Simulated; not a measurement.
# Rh8Sn4V4, a composed functional: a self-consistent calculation at fixed positions

Program: an electronic-structure code (development build), plane waves with its own PAW datasets. The cell is disordered. It was generated, and needn't be a real material.

## Input

Lengths are in Å, energies in eV and positions fractional. Keys for the starting density, mixing and convergence are left out.

```yaml
crystal:
  lattice:
    - [6.336097, 0.724496, -0.23207]
    - [0.077178, 6.525987, 0.923173]
    - [-0.879134, 0.554485, 6.131501]
  atoms:
    - { symbol: Rh, position: [0.867888, 0.727367, 0.093836] }
    - { symbol: Rh, position: [0.73279, 0.243147, 0.074761] }
    - { symbol: Rh, position: [0.470995, 0.576478, 0.893745] }
    - { symbol: Rh, position: [0.895576, 0.906528, 0.435787] }
    - { symbol: Sn, position: [0.510705, 0.054623, 0.34216] }
    - { symbol: Sn, position: [0.491137, 0.905385, 0.012923] }
    - { symbol: Sn, position: [0.008836, 0.256847, 0.40159] }
    - { symbol: Sn, position: [0.49558, 0.518462, 0.452707] }
    - { symbol: V, position: [0.228208, 0.375838, 0.110171] }
    - { symbol: V, position: [0.167275, 0.936367, 0.187366] }
    - { symbol: V, position: [0.798398, 0.608558, 0.721326] }
    - { symbol: V, position: [0.002838, 0.221369, 0.812958] }
    - { symbol: Rh, position: [0.377778, 0.232105, 0.714628] }
    - { symbol: Rh, position: [0.715837, 0.997336, 0.731302] }
    - { symbol: Rh, position: [0.155259, 0.575986, 0.595066] }
    - { symbol: Rh, position: [0.285245, 0.909965, 0.609993] }
kpoints:
  mp_grid: { grid: [3, 3, 3], shift: [0.0, 0.0, 0.5] }
magnetization:
  spin_polarized: false
scf:
  occupations: { method: fermi_dirac }
  lower_state_search: "off"
hamiltonian:
  pseudopotentials: { kind: paw }
  xc:
    exchange: { pbe: { weight: 1.0, kappa: 0.674, mu: 0.2798 } }
    correlation: { pbe: { weight: 1.0, beta: 0.0346 } }
basis:
  ecutwfc: 420
```

## Result

- Free energy: -87719.5080 eV per cell, -5482.4693 eV per atom (its zero depends on the PAW datasets)
- Energy extrapolated to zero smearing: -87719.2340 eV per cell
- Valence electrons: 244
- k-points at the start of the run: 14
- Spin: not polarised

Electrons near each atom are the smooth valence density's integral over a sphere (radii in Å: Rh 1.40, Sn 1.40, V 1.40). The spheres may overlap, only waves up to 11 Å⁻¹ are summed, and the values aren't ionic charges.

| Atom | Electrons |
|---|---|
| Rh 1 | 16.41 |
| Rh 2 | 16.50 |
| Rh 3 | 16.67 |
| Rh 4 | 16.91 |
| Sn 5 | 13.08 |
| Sn 6 | 13.14 |
| Sn 7 | 12.81 |
| Sn 8 | 12.58 |
| V 9 | 12.25 |
| V 10 | 12.51 |
| V 11 | 12.41 |
| V 12 | 12.44 |
| Rh 13 | 16.90 |
| Rh 14 | 16.82 |
| Rh 15 | 16.76 |
| Rh 16 | 16.84 |

Long-wave Fourier components of the smooth valence density, as its integral over the cell times exp(-iG·r), in electrons:

| h k l | d, Å | Re | Im |
|---|---|---|---|
| 0 1 0 | 6.337 | 18.3 | -0.15 |
| 1 0 0 | 6.209 | -4.98 | -1.79 |
| 0 0 1 | 5.938 | -5.31 | 18.4 |
| 0 1 1 | 5.001 | -9.29 | -17.0 |
| 1 1 0 | 4.847 | -6.95 | 11.9 |
| 1 0 -1 | 4.795 | -15.8 | 31.8 |
| 1 -1 0 | 4.113 | 7.91 | 10.1 |
| 1 -1 -1 | 3.972 | 9.15 | 2.17 |
| 1 0 1 | 3.919 | -8.83 | 3.84 |
| 0 1 -1 | 3.877 | -6.63 | 6.42 |
| 1 1 1 | 3.822 | -2.11 | -17.9 |
| 1 1 -1 | 3.691 | -5.04 | -3.04 |
| 0 2 0 | 3.169 | 9.73 | 0.60 |
| 0 2 1 | 3.140 | -1.74 | 7.30 |

This state isn't known to be the ground state.
